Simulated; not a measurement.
# Pt4Ba2Cd7Hg, r2SCAN: a self-consistent calculation at fixed positions

Program: an electronic-structure code (development build), plane waves with its own PAW datasets. The cell is a crystal's, with a point defect. It was generated, and needn't be a real material.

## Input

Lengths are in Å, energies in eV and positions fractional. Keys for the starting density, mixing and convergence are left out.

```yaml
crystal:
  lattice:
    - [8.572551, 0.076944, 0.08458]
    - [0.076944, 8.650883, 0.012329]
    - [0.045083, 0.006572, 4.625601]
  atoms:
    - { symbol: Pt, position: [0.278607, 0.275917, 0.03185] }
    - { symbol: Pt, position: [0.227647, 0.788612, 0.475846] }
    - { symbol: Pt, position: [0.712418, 0.726051, 0.023108] }
    - { symbol: Pt, position: [0.777322, 0.203384, 0.538472] }
    - { symbol: Ba, position: [0.983803, 0.010789, 0.016315] }
    - { symbol: Ba, position: [0.515608, 0.506993, 0.513925] }
    - { symbol: Cd, position: [0.84181, 0.425978, 0.006129] }
    - { symbol: Hg, position: [0.075895, 0.30813, 0.496393] }
    - { symbol: Cd, position: [0.154357, 0.572674, 0.016298] }
    - { symbol: Cd, position: [0.896979, 0.643393, 0.475689] }
    - { symbol: Cd, position: [0.381223, 0.077261, 0.474383] }
    - { symbol: Cd, position: [0.588283, 0.15629, 0.941226] }
    - { symbol: Cd, position: [0.676838, 0.916029, 0.571445] }
    - { symbol: Cd, position: [0.399577, 0.848543, 0.037188] }
kpoints:
  mp_grid: { grid: [2, 2, 4], shift: [0.5, 0.0, 0.0] }
magnetization:
  spin_polarized: false
scf:
  occupations: { method: cold, width: 0.0877 }
  lower_state_search: "off"
hamiltonian:
  pseudopotentials: { kind: paw }
  xc: r2scan
basis:
  ecutwfc: 500
```

## Result

- Free energy: -133786.6573 eV per cell, -9556.1898 eV per atom (its zero depends on the PAW datasets)
- Energy extrapolated to zero smearing: -133786.6584 eV per cell
- Valence electrons: 252
- k-points at the start of the run: 8
- Spin: not polarised

Electrons near each atom are the smooth valence density's integral over a sphere (radii in Å: Pt 1.40, Ba 1.40, Cd 1.40, Hg 1.40). The spheres may overlap, only waves up to 11 Å⁻¹ are summed, and the values aren't ionic charges.

| Atom | Electrons |
|---|---|
| Pt 1 | 16.91 |
| Pt 2 | 16.93 |
| Pt 3 | 16.98 |
| Pt 4 | 17.06 |
| Ba 5 | 7.35 |
| Ba 6 | 7.34 |
| Cd 7 | 18.74 |
| Hg 8 | 18.63 |
| Cd 9 | 18.70 |
| Cd 10 | 18.74 |
| Cd 11 | 18.76 |
| Cd 12 | 18.89 |
| Cd 13 | 18.87 |
| Cd 14 | 18.82 |

Long-wave Fourier components of the smooth valence density, as its integral over the cell times exp(-iG·r), in electrons:

| h k l | d, Å | Re | Im |
|---|---|---|---|
| 0 1 0 | 8.650 | 5.90 | -2.41 |
| 1 0 0 | 8.570 | -2.58 | 7.34 |
| 1 1 0 | 6.143 | -51.3 | -3.24 |
| 1 -1 0 | 6.035 | -50.2 | 1.70 |
| 0 0 1 | 4.625 | 0.98 | -2.35 |
| 0 2 0 | 4.325 | -30.1 | -6.24 |
| 2 0 0 | 4.285 | -36.9 | 6.13 |
| 1 0 1 | 4.104 | -33.7 | -11.7 |
| 0 1 1 | 4.083 | -13.4 | 9.94 |
| 0 1 -1 | 4.074 | -32.4 | -7.20 |
| 1 0 -1 | 4.037 | 3.64 | 1.01 |
| 1 2 0 | 3.889 | 8.88 | 5.33 |
| 2 1 0 | 3.867 | -0.29 | -9.71 |
| 1 -2 0 | 3.834 | -11.3 | 5.55 |

This state isn't known to be the ground state.
